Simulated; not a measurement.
# AgZn, PBE: a self-consistent calculation at fixed positions

Program: an electronic-structure code (development build), plane waves with its own PAW datasets. The cell is a known structure type with other elements put in, then strained and with its atoms displaced. It was generated, and needn't be a real material.

## Input

Lengths are in Å, energies in eV and positions fractional. Keys for the starting density, mixing and convergence are left out.

```yaml
crystal:
  lattice:
    - [3.027201, -0.048451, 0.121464]
    - [-0.048451, 3.071318, -0.093937]
    - [0.121464, -0.093937, 3.149982]
  atoms:
    - { symbol: Ag, position: [0.983846, 0.020225, 0.011079] }
    - { symbol: Zn, position: [0.524055, 0.516708, 0.443995] }
kpoints:
  mp_grid: { grid: [6, 6, 6], shift: [0.5, 0.5, 0.5] }
magnetization:
  spin_polarized: false
scf:
  occupations: { method: fermi_dirac }
  lower_state_search: "off"
hamiltonian:
  pseudopotentials: { kind: paw }
  xc: pbe
basis:
  ecutwfc: 420
```

## Result

- Free energy: -10909.3582 eV per cell, -5454.6791 eV per atom (its zero depends on the PAW datasets)
- Energy extrapolated to zero smearing: -10909.3533 eV per cell
- Valence electrons: 31
- k-points at the start of the run: 108
- Spin: not polarised

Electrons near each atom are the smooth valence density's integral over a sphere (radii in Å: Ag 1.40, Zn 1.40). The spheres may overlap, only waves up to 11 Å⁻¹ are summed, and the values aren't ionic charges.

| Atom | Electrons |
|---|---|
| Ag 1 | 18.30 |
| Zn 2 | 11.53 |

Long-wave Fourier components of the smooth valence density, as its integral over the cell times exp(-iG·r), in electrons:

| h k l | d, Å | Re | Im |
|---|---|---|---|
| 0 0 1 | 3.139 | 4.88 | -3.92 |
| 0 1 0 | 3.066 | 4.23 | -0.73 |
| 1 0 0 | 3.019 | 4.25 | 2.58 |
| 1 0 1 | 2.265 | 16.6 | 1.71 |
| 0 1 -1 | 2.260 | 15.9 | -3.64 |
| 1 -1 0 | 2.183 | 15.9 | 1.79 |
| 0 1 1 | 2.132 | 15.3 | -0.13 |
| 1 1 0 | 2.122 | 15.4 | -1.92 |
| 1 0 -1 | 2.097 | 14.5 | -1.67 |
| 1 -1 1 | 1.880 | 1.76 | -0.61 |
| 1 1 1 | 1.769 | 1.19 | -1.21 |
| 1 1 -1 | 1.747 | 2.13 | 3.53 |
| 1 -1 -1 | 1.715 | 1.16 | 4.09 |
| 0 0 2 | 1.569 | 9.37 | 2.53 |

This state isn't known to be the ground state.
